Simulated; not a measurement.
# F6NaPb2Rh, PBE0: a self-consistent calculation at fixed positions

Program: an electronic-structure code (development build), plane waves with its own PAW datasets. The cell is a known structure type with other elements put in, then strained and with its atoms displaced. It was generated, and needn't be a real material.

## Input

Lengths are in Å, energies in eV and positions fractional. Keys for the starting density, mixing and convergence are left out.

```yaml
crystal:
  lattice:
    - [-0.068582, 4.461234, 4.386713]
    - [4.197272, 0.05933, 4.258801]
    - [4.274327, 4.410378, -0.017725]
  atoms:
    - { symbol: F, position: [0.798408, 0.225215, 0.22511] }
    - { symbol: F, position: [0.237522, 0.760453, 0.220693] }
    - { symbol: F, position: [0.240431, 0.768813, 0.754525] }
    - { symbol: F, position: [0.764541, 0.239552, 0.783507] }
    - { symbol: F, position: [0.226696, 0.240865, 0.757514] }
    - { symbol: F, position: [0.764301, 0.7815, 0.222152] }
    - { symbol: Na, position: [0.504756, 0.491074, 0.477628] }
    - { symbol: Pb, position: [0.254839, 0.253952, 0.250493] }
    - { symbol: Pb, position: [0.752515, 0.747537, 0.756111] }
    - { symbol: Rh, position: [0.987839, 0.026503, 0.984258] }
kpoints:
  mp_grid: { grid: [2, 2, 2], shift: [0, 0, 0] }
magnetization:
  spin_polarized: false
scf:
  occupations: { method: methfessel_paxton, width: 0.0587 }
hamiltonian:
  pseudopotentials: { kind: paw }
  xc: pbe0
basis:
  ecutwfc: 420
```

## Result

The hybrid ran on the mesh above. Its free energy and density were then corrected to a 4×4×4 mesh, by adding the change that a PBE run showed between the two meshes.

- Free energy: -36553.9211 eV per cell, -3655.3921 eV per atom (its zero depends on the PAW datasets)
- Valence electrons: 96
- k-points at the start of the run: 8
- Spin: not polarised

Electrons near each atom are the smooth valence density's integral over a sphere (radii in Å: F 0.96, Na 1.40, Pb 1.40, Rh 1.40). The spheres may overlap, only waves up to 11 Å⁻¹ are summed, and the values aren't ionic charges.

| Atom | Electrons |
|---|---|
| F 1 | 6.77 |
| F 2 | 6.69 |
| F 3 | 6.70 |
| F 4 | 6.76 |
| F 5 | 6.73 |
| F 6 | 6.71 |
| Na 7 | 8.37 |
| Pb 8 | 11.70 |
| Pb 9 | 11.69 |
| Rh 10 | 16.70 |

Long-wave Fourier components of the smooth valence density, as its integral over the cell times exp(-iG·r), in electrons:

| h k l | d, Å | Re | Im |
|---|---|---|---|
| 1 0 0 | 5.101 | 11.0 | 1.04 |
| 0 0 1 | 5.024 | 11.7 | 0.40 |
| 1 1 1 | 4.992 | 11.6 | -1.21 |
| 0 1 0 | 4.903 | 9.71 | -2.79 |
| 1 0 1 | 4.405 | 13.7 | 4.68 |
| 1 1 0 | 4.329 | 13.8 | -1.29 |
| 0 1 1 | 4.268 | 13.7 | -0.16 |
| 2 1 1 | 3.127 | 22.4 | -1.30 |
| 1 0 -1 | 3.092 | 22.3 | 1.03 |
| 1 1 2 | 3.069 | 22.2 | 3.15 |
| 1 -1 0 | 3.061 | 21.7 | 4.37 |
| 0 1 -1 | 3.049 | 21.7 | -2.33 |
| 1 2 1 | 2.989 | 21.0 | -0.43 |
| 2 0 1 | 2.670 | 3.16 | 1.57 |

This state isn't known to be the ground state.
